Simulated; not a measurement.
# Si2Ir2Nd, PBE: a self-consistent calculation at fixed positions

Program: an electronic-structure code (development build), plane waves with its own PAW datasets. The cell is a known structure type with other elements put in, then strained and with its atoms displaced. It was generated, and needn't be a real material.

## Input

Lengths are in Å, energies in eV and positions fractional. Keys for the starting density, mixing and convergence are left out.

```yaml
crystal:
  lattice:
    - [-0.041434, 4.205408, -0.033842]
    - [4.182285, -0.041434, -0.02018]
    - [2.094365, 2.122134, -5.013716]
  atoms:
    - { symbol: Si, position: [0.385861, 0.394695, 0.217486] }
    - { symbol: Si, position: [0.602306, 0.594625, 0.76443] }
    - { symbol: Ir, position: [0.763579, 0.278793, 0.474483] }
    - { symbol: Ir, position: [0.23688, 0.772289, 0.483193] }
    - { symbol: Nd, position: [0.99122, 0.978717, 0.992474] }
kpoints:
  mp_grid: { grid: [5, 5, 4], shift: [0.0, 0.5, 0.5] }
magnetization:
  spin_polarized: false
scf:
  occupations: { method: fermi_dirac }
  lower_state_search: "off"
hamiltonian:
  pseudopotentials: { kind: paw }
  xc: pbe
basis:
  ecutwfc: 420
```

## Result

- Free energy: -32476.4272 eV per cell, -6495.2854 eV per atom (its zero depends on the PAW datasets)
- Energy extrapolated to zero smearing: -32476.1504 eV per cell
- Valence electrons: 56
- k-points at the start of the run: 50
- Spin: not polarised

Electrons near each atom are the smooth valence density's integral over a sphere (radii in Å: Si 1.40, Ir 1.40, Nd 1.40). The spheres may overlap, only waves up to 11 Å⁻¹ are summed, and the values aren't ionic charges.

| Atom | Electrons |
|---|---|
| Si 1 | 3.94 |
| Si 2 | 3.78 |
| Ir 3 | 16.07 |
| Ir 4 | 16.05 |
| Nd 5 | 11.54 |

Long-wave Fourier components of the smooth valence density, as the integral over the cell of the density times exp(-iG·r), in electrons:

| h k l | d, Å | Re | Im |
|---|---|---|---|
| 0 0 1 | 4.986 | -16.4 | -3.16 |
| 1 0 1 | 3.897 | 4.42 | 0.44 |
| 0 1 1 | 3.870 | 5.65 | 1.33 |
| 1 0 0 | 3.852 | 7.69 | 0.36 |
| 0 1 0 | 3.843 | 4.95 | 1.13 |
| 1 -1 0 | 2.995 | -11.0 | -3.69 |
| 1 1 1 | 2.936 | -11.3 | 2.34 |
| 1 0 2 | 2.628 | 6.53 | 1.05 |
| 0 1 2 | 2.615 | 6.55 | 1.40 |
| 0 1 -1 | 2.590 | 6.57 | 0.21 |
| 1 0 -1 | 2.587 | 4.00 | 0.28 |
| 1 -1 1 | 2.572 | 21.4 | 4.68 |
| 1 -1 -1 | 2.562 | 21.8 | -0.20 |
| 1 1 2 | 2.550 | 21.4 | 3.13 |

This state isn't known to be the ground state. Spin polarisation was switched off, and a magnetic state may lie much lower.
